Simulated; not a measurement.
# F6CdSn, PBE: a self-consistent calculation at fixed positions

Program: an electronic-structure code (development build), plane waves with its own PAW datasets. The cell is strained, with displaced atoms. It was generated, and needn't be a real material.

## Input

Lengths are in Å, energies in eV and positions fractional. Keys for the starting density, mixing and convergence are left out.

```yaml
crystal:
  lattice:
    - [5.236976, -0.06858, 0.015778]
    - [-2.67788, 4.613568, -0.014851]
    - [0.053767, -3.060069, 4.587832]
  atoms:
    - { symbol: F, position: [0.428042, 0.231891, 0.249073] }
    - { symbol: F, position: [0.012129, 0.459156, 0.250635] }
    - { symbol: F, position: [0.836661, 0.810129, 0.235582] }
    - { symbol: F, position: [0.590894, 0.770296, 0.735763] }
    - { symbol: F, position: [0.97059, 0.572028, 0.755323] }
    - { symbol: F, position: [0.148147, 0.132074, 0.7063] }
    - { symbol: Cd, position: [0.473506, 0.955889, 0.468213] }
    - { symbol: Sn, position: [0.997445, 0.992736, 0.01396] }
kpoints:
  mp_grid: { grid: [4, 5, 4], shift: [0.0, 0.5, 0.5] }
magnetization:
  spin_polarized: false
scf:
  occupations: { method: fermi_dirac }
  lower_state_search: "off"
hamiltonian:
  pseudopotentials: { kind: paw }
  xc: pbe
basis:
  ecutwfc: 420
```

## Result

- Free energy: -19129.3464 eV per cell, -2391.1683 eV per atom (its zero depends on the PAW datasets)
- Energy extrapolated to zero smearing: -19129.3464 eV per cell
- Valence electrons: 76
- k-points at the start of the run: 40
- Spin: not polarised

Electrons near each atom are the smooth valence density's integral over a sphere (radii in Å: F 0.96, Cd 1.40, Sn 1.40). The spheres may overlap, only waves up to 11 Å⁻¹ are summed, and the values aren't ionic charges.

| Atom | Electrons |
|---|---|
| F 1 | 6.70 |
| F 2 | 6.68 |
| F 3 | 6.76 |
| F 4 | 6.70 |
| F 5 | 6.74 |
| F 6 | 6.66 |
| Cd 7 | 18.36 |
| Sn 8 | 12.91 |

Long-wave Fourier components of the smooth valence density, as its integral over the cell times exp(-iG·r), in electrons:

| h k l | d, Å | Re | Im |
|---|---|---|---|
| 0 0 1 | 4.583 | -7.15 | -4.27 |
| 1 -1 0 | 4.351 | 0.47 | -2.16 |
| 0 1 -1 | 4.348 | -0.58 | -0.91 |
| 1 0 0 | 4.277 | 2.85 | -0.86 |
| 1 -1 1 | 3.833 | 17.0 | 1.00 |
| 0 1 0 | 3.805 | 20.4 | 6.86 |
| 1 0 -1 | 3.756 | 21.9 | 1.32 |
| 0 1 -2 | 2.753 | 23.8 | 0.42 |
| 1 -1 -1 | 2.744 | 23.4 | -5.04 |
| 1 0 1 | 2.735 | 21.1 | 5.86 |
| 1 -2 1 | 2.667 | 5.12 | -4.02 |
| 2 -1 0 | 2.618 | 9.29 | -0.71 |
| 1 1 -1 | 2.607 | 4.40 | 4.44 |
| 1 -1 2 | 2.367 | -7.90 | -5.85 |

This state isn't known to be the ground state.
